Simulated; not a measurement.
# Tb4Sn2S10, revPBE: a self-consistent calculation at fixed positions

Program: an electronic-structure code (development build), plane waves with its own PAW datasets. The cell is a slab in vacuum. It was generated, and needn't be a real material.

## Input

Lengths are in Å, energies in eV and positions fractional. Keys for the starting density, mixing and convergence are left out.

```yaml
crystal:
  lattice:
    - [7.871276, 0.0, 0.0]
    - [-0.062507, -3.683638, 0.0]
    - [0.0, 0.0, 27.06549983]
  atoms:
    - { symbol: Tb, position: [0.469335, 0.508848, 0.34221266] }
    - { symbol: Tb, position: [0.562298, 0.443717, 0.61364647] }
    - { symbol: Tb, position: [0.985842, 0.510586, 0.40591838] }
    - { symbol: Tb, position: [0.056165, 0.520488, 0.55092364] }
    - { symbol: Sn, position: [0.046454, 0.975206, 0.68343847] }
    - { symbol: Sn, position: [0.508456, 0.99179, 0.47772564] }
    - { symbol: S, position: [0.830343, 0.502583, 0.31405295] }
    - { symbol: S, position: [0.205149, 0.507934, 0.64064786] }
    - { symbol: S, position: [0.317429, 0.491675, 0.44317676] }
    - { symbol: S, position: [0.692273, 0.472004, 0.51530641] }
    - { symbol: S, position: [0.174286, 0.989588, 0.35518892] }
    - { symbol: S, position: [0.854385, 0.976991, 0.60000821] }
    - { symbol: S, position: [0.694338, 0.006983, 0.3961427] }
    - { symbol: S, position: [0.339408, 0.00404, 0.55522107] }
    - { symbol: S, position: [0.512287, 0.948042, 0.68594705] }
    - { symbol: S, position: [0.02114, 0.00689, 0.47730579] }
kpoints:
  mp_grid: { grid: [3, 5, 1], shift: [0.5, 0.5, 0.0] }
magnetization:
  spin_polarized: false
scf:
  occupations: { method: fermi_dirac }
  lower_state_search: "off"
hamiltonian:
  pseudopotentials: { kind: paw }
  xc: revpbe
efield:
  axis: 3
  dipole_correction: true
basis:
  ecutwfc: 420
```

## Result

- Free energy: -60908.4878 eV per cell, -3806.7805 eV per atom (its zero depends on the PAW datasets)
- Energy extrapolated to zero smearing: -60906.9147 eV per cell
- Valence electrons: 164
- k-points at the start of the run: 8
- Spin: not polarised

Electrons near each atom are the smooth valence density's integral over a sphere (radii in Å: Tb 1.40, Sn 1.40, S 1.32). The spheres may overlap, only waves up to 11 Å⁻¹ are summed, and the values aren't ionic charges.

| Atom | Electrons |
|---|---|
| Tb 1 | 16.75 |
| Tb 2 | 16.82 |
| Tb 3 | 16.91 |
| Tb 4 | 16.90 |
| Sn 5 | 12.16 |
| Sn 6 | 12.29 |
| S 7 | 5.05 |
| S 8 | 5.42 |
| S 9 | 5.35 |
| S 10 | 5.35 |
| S 11 | 5.27 |
| S 12 | 5.36 |
| S 13 | 5.28 |
| S 14 | 5.39 |
| S 15 | 5.15 |
| S 16 | 5.39 |

Long-wave Fourier components of the smooth valence density, as the integral over the cell of the density times exp(-iG·r), in electrons:

| h k l | d, Å | Re | Im |
|---|---|---|---|
| 0 0 1 | 27.066 | -122 | 2.21 |
| 0 0 2 | 13.533 | 33.7 | -0.96 |
| 0 0 3 | 9.022 | 29.1 | -0.56 |
| 1 0 0 | 7.870 | 1.12 | -4.63 |
| 1 0 1 | 7.557 | 1.07 | 8.75 |
| 1 0 -1 | 7.557 | -5.04 | -2.10 |
| 1 0 2 | 6.803 | 3.48 | -2.41 |
| 1 0 -2 | 6.803 | 5.69 | 1.08 |
| 0 0 4 | 6.766 | -33.1 | -2.72 |
| 1 0 3 | 5.931 | -9.96 | -8.40 |
| 1 0 -3 | 5.931 | -4.23 | 7.64 |
| 0 0 5 | 5.413 | 5.02 | 8.61 |
| 1 0 4 | 5.131 | 6.51 | 8.25 |
| 1 0 -4 | 5.131 | 2.74 | -12.7 |

This state isn't known to be the ground state. Spin polarisation was switched off, and a magnetic state may lie much lower.
